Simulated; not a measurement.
# Na4Te2C4, PBE with spin-orbit coupling: a self-consistent calculation at fixed positions

Program: an electronic-structure code (development build), plane waves with its own PAW datasets. The cell is strained, with displaced atoms. It was generated, and needn't be a real material.

## Input

Lengths are in Å, energies in eV and positions fractional. Keys for the starting density, mixing and convergence are left out.

```yaml
crystal:
  lattice:
    - [-5.963946, 0.003395, 5.770999]
    - [3.183257, -3.057643, 3.085042]
    - [3.042136, 2.778796, 2.947346]
  atoms:
    - { symbol: Na, position: [0.127891, 0.613173, 0.626431] }
    - { symbol: Na, position: [0.613386, 0.1085, 0.109654] }
    - { symbol: Na, position: [0.382803, 0.882988, 0.867751] }
    - { symbol: Na, position: [0.870766, 0.366864, 0.370964] }
    - { symbol: Te, position: [0.267353, 0.2289, 0.247005] }
    - { symbol: Te, position: [0.752769, 0.734904, 0.745657] }
    - { symbol: C, position: [0.449746, 0.435086, 0.443983] }
    - { symbol: C, position: [0.947447, 0.938942, 0.94626] }
    - { symbol: C, position: [0.069249, 0.053218, 0.052392] }
    - { symbol: C, position: [0.542417, 0.537642, 0.561304] }
kpoints:
  mp_grid: { grid: [2, 4, 4], shift: [0.0, 0.0, 0.5] }
magnetization:
  noncollinear: true
  spin_orbit: true
scf:
  occupations: { method: fermi_dirac, width: 0.0534 }
hamiltonian:
  pseudopotentials: { kind: paw_fr }
  xc: pbe
basis:
  ecutwfc: 420
```

## Result

- Free energy: -20910.9947 eV per cell, -2091.0995 eV per atom (its zero depends on the PAW datasets)
- Energy extrapolated to zero smearing: -20910.9947 eV per cell
- Valence electrons: 84
- k-points at the start of the run: 16
- Spin: spinor wavefunctions, with every site's spin moment under 0.01 μB

Electrons near each atom are the smooth valence density's integral over a sphere (radii in Å: Na 1.40, Te 1.40, C 1.06). The spheres may overlap, only waves up to 11 Å⁻¹ are summed, and the values aren't ionic charges.

| Atom | Electrons |
|---|---|
| Na 1 | 8.17 |
| Na 2 | 8.20 |
| Na 3 | 8.20 |
| Na 4 | 8.17 |
| Te 5 | 14.19 |
| Te 6 | 14.12 |
| C 7 | 4.35 |
| C 8 | 3.91 |
| C 9 | 3.95 |
| C 10 | 4.32 |

Long-wave Fourier components of the smooth valence density, as its integral over the cell times exp(-iG·r), in electrons:

| h k l | d, Å | Re | Im |
|---|---|---|---|
| 1 0 0 | 8.295 | -2.57 | -0.57 |
| 0 1 0 | 4.987 | 1.11 | -0.72 |
| 0 0 1 | 4.692 | 0.39 | 0.83 |
| 0 1 1 | 4.325 | -12.9 | -2.69 |
| 1 -1 0 | 4.308 | 6.51 | -4.02 |
| 1 1 0 | 4.241 | -16.2 | -0.85 |
| 2 0 0 | 4.147 | -12.7 | 2.80 |
| 1 0 -1 | 4.116 | 6.19 | -1.18 |
| 1 0 1 | 4.053 | -14.6 | 0.66 |
| 1 -1 -1 | 3.886 | 1.25 | -0.26 |
| 1 1 1 | 3.785 | -1.87 | -0.16 |
| 2 -1 0 | 3.217 | -1.49 | 0.57 |
| 2 1 0 | 3.161 | 2.88 | -0.29 |
| 2 0 -1 | 3.135 | -1.00 | -1.06 |

This state isn't known to be the ground state.
